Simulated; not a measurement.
# Cu2Mn2S4, BLYP: a self-consistent calculation at fixed positions

Program: an electronic-structure code (development build), plane waves with its own PAW datasets. The cell is a known structure type with other elements put in, at an estimated volume. It was generated, and needn't be a real material.

## Input

Lengths are in Å, energies in eV and positions fractional. Keys for the starting density, mixing and convergence are left out.

```yaml
crystal:
  lattice:
    - [0.0, 5.27633843, 0.0]
    - [5.27633843, 0.0, 0.0]
    - [2.63816872, 2.63816872, -5.20041236]
  atoms:
    - { symbol: Cu, position: [0.0, 0.0, 0.0] }
    - { symbol: Cu, position: [0.75, 0.25, 0.5] }
    - { symbol: Mn, position: [0.5, 0.5, 0.0] }
    - { symbol: Mn, position: [0.25, 0.75, 0.5] }
    - { symbol: S, position: [0.375, 0.3779, 0.75] }
    - { symbol: S, position: [0.6221, 0.125, 0.25] }
    - { symbol: S, position: [0.875, 0.8721, 0.75] }
    - { symbol: S, position: [0.1279, 0.625, 0.25] }
kpoints:
  mp_grid: { grid: [4, 4, 4], shift: [0.0, 0.0, 0.5] }
magnetization:
  spin_polarized: false
scf:
  occupations: { method: fermi_dirac }
  lower_state_search: "off"
hamiltonian:
  pseudopotentials: { kind: paw }
  xc: blyp
total_charge: 2
basis:
  ecutwfc: 420
```

## Result

- Free energy: -24727.4313 eV per cell, -3090.9289 eV per atom (its zero depends on the PAW datasets)
- Energy extrapolated to zero smearing: -24727.2813 eV per cell
- Valence electrons: 90
- k-points at the start of the run: 11
- Spin: not polarised

Electrons near each atom are the smooth valence density's integral over a sphere (radii in Å: Cu 1.40, Mn 1.40, S 1.32). The spheres may overlap, only waves up to 11 Å⁻¹ are summed, and the values aren't ionic charges.

| Atom | Electrons |
|---|---|
| Cu 1 | 18.62 |
| Cu 2 | 18.62 |
| Mn 3 | 14.54 |
| Mn 4 | 14.54 |
| S 5 | 5.34 |
| S 6 | 5.34 |
| S 7 | 5.34 |
| S 8 | 5.34 |

Long-wave Fourier components of the smooth valence density, as its integral over the cell times exp(-iG·r), in electrons:

| h k l | d, Å | Re | Im |
|---|---|---|---|
| 0 1 0 | 4.705 | 4.06 | -4.06 |
| 0 1 1 | 4.705 | 4.06 | 4.06 |
| 1 0 0 | 4.705 | 4.06 | 4.06 |
| 1 0 1 | 4.705 | 4.06 | -4.06 |
| 1 1 2 | 3.031 | 49.9 | -10.5 |
| 1 -1 1 | 3.031 | 49.9 | 10.5 |
| 1 -1 -1 | 3.031 | 49.9 | -10.5 |
| 1 1 0 | 3.031 | 49.9 | 10.5 |
| 0 1 2 | 2.897 | 4.24 | -4.24 |
| 1 0 2 | 2.897 | 4.24 | 4.24 |
| 0 1 -1 | 2.897 | 4.24 | 4.24 |
| 1 0 -1 | 2.897 | 4.24 | -4.24 |
| 0 2 1 | 2.638 | 38.3 | 0.00 |
| 2 0 1 | 2.638 | 38.3 | 0.00 |

This state isn't known to be the ground state.
